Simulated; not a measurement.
# Fe4Sb4, PBE +U with spin-orbit coupling: a self-consistent calculation at fixed positions

Program: an electronic-structure code (development build), plane waves with its own PAW datasets. The cell is a known structure type with other elements put in, at an estimated volume. It was generated, and needn't be a real material.

## Input

Lengths are in Å, energies in eV and positions fractional. Keys for the starting density, mixing and convergence are left out.

```yaml
crystal:
  lattice:
    - [3.801414, 0.0, 0.0]
    - [-1.900707, 3.292124, 0.0]
    - [0.0, 0.0, 12.714665]
  atoms:
    - { symbol: Fe, position: [0.33333, 0.66667, 0.125], spin: 4, spin_axis: [0.0, 0.0, 1.0] }
    - { symbol: Fe, position: [0.66666, 0.33333, 0.625], spin: -4, spin_axis: [0.0, 0.0, 1.0] }
    - { symbol: Fe, position: [0.33333, 0.66667, 0.375], spin: 4, spin_axis: [0.0, 0.0, 1.0] }
    - { symbol: Fe, position: [0.66667, 0.33334, 0.875], spin: -4, spin_axis: [0.0, 0.0, 1.0] }
    - { symbol: Sb, position: [0.0, 0.0, 0.0] }
    - { symbol: Sb, position: [0.0, 0.0, 0.5] }
    - { symbol: Sb, position: [0.66667, 0.33333, 0.25] }
    - { symbol: Sb, position: [0.33334, 0.66667, 0.75] }
kpoints:
  mp_grid: { grid: [6, 6, 2], shift: [0.0, 0.0, 0.5] }
magnetization:
  noncollinear: true
  spin_orbit: true
scf:
  occupations: { method: fermi_dirac }
hamiltonian:
  pseudopotentials: { kind: paw_fr }
  xc: pbe
  hubbard:
    projectors: all-electron-ortho-atomic
    sites: [{ species: Fe, l: d, u_eff: 4.93 }]
basis:
  ecutwfc: 420
```

## Result

- Free energy: -43858.6757 eV per cell, -5482.3345 eV per atom (its zero depends on the PAW datasets)
- Energy extrapolated to zero smearing: -43858.6301 eV per cell
- Valence electrons: 124
- k-points at the start of the run: 72 (the crystal's symmetry wasn't imposed)
- Spin: spinor wavefunctions
- Total spin moment of the cell: about (8.7, -7.8, 0.0) μB

Electrons near each atom are the smooth valence density's integral over a sphere (radii in Å: Fe 1.40, Sb 1.40). The spheres may overlap, only waves up to 11 Å⁻¹ are summed, and the values aren't ionic charges. The spin moments are the program's own, under a smooth weight round each atom that overlaps its neighbours', so an atom can show some of a neighbour's spin and they needn't add up to the total.

| Atom | Electrons | Spin moment (x, y, z), μB |
|---|---|---|
| Fe 1 | 15.45 | 2.08, -1.88, -0.06 |
| Fe 2 | 15.45 | 2.10, -1.86, 0.10 |
| Fe 3 | 15.45 | 2.08, -1.88, 0.07 |
| Fe 4 | 15.45 | 2.10, -1.86, -0.10 |
| Sb 5 | 13.24 | -0.05, 0.04, 0.00 |
| Sb 6 | 13.24 | -0.05, 0.04, 0.00 |
| Sb 7 | 13.27 | -0.05, 0.05, 0.00 |
| Sb 8 | 13.27 | -0.05, 0.05, 0.00 |

Eigenvalues of the Hubbard occupation matrices (spin and orbital together):

- Fe 1 3d: 0.03 0.04 0.14 0.62 0.94 0.95 0.96 0.98 0.99 0.99
- Fe 2 3d: 0.03 0.04 0.14 0.63 0.94 0.95 0.96 0.98 0.99 0.99
- Fe 3 3d: 0.03 0.04 0.14 0.62 0.94 0.95 0.96 0.98 0.99 0.99
- Fe 4 3d: 0.03 0.04 0.14 0.63 0.94 0.95 0.96 0.98 0.99 0.99

Long-wave Fourier components of the smooth valence density, as its integral over the cell times exp(-iG·r), in electrons:

| h k l | d, Å | Re | Im |
|---|---|---|---|
| 0 1 0 | 3.292 | -14.4 | -0.01 |
| 1 0 0 | 3.292 | -14.4 | -0.01 |
| 1 -1 0 | 3.292 | -14.4 | 0.00 |
| 0 1 1 | 3.187 | 12.7 | -0.06 |
| 0 1 -1 | 3.187 | -12.7 | 0.06 |
| 1 0 1 | 3.187 | -12.7 | 0.05 |
| 1 0 -1 | 3.187 | 12.7 | -0.05 |
| 1 -1 1 | 3.187 | 12.7 | 0.00 |
| 1 -1 -1 | 3.187 | -12.7 | 0.00 |
| 0 0 4 | 3.179 | -9.89 | 0.00 |
| 0 1 2 | 2.923 | 26.1 | -0.05 |
| 0 1 -2 | 2.923 | 26.1 | -0.05 |
| 1 0 2 | 2.923 | 26.1 | -0.05 |
| 1 0 -2 | 2.923 | 26.1 | -0.05 |

This state isn't known to be the ground state.
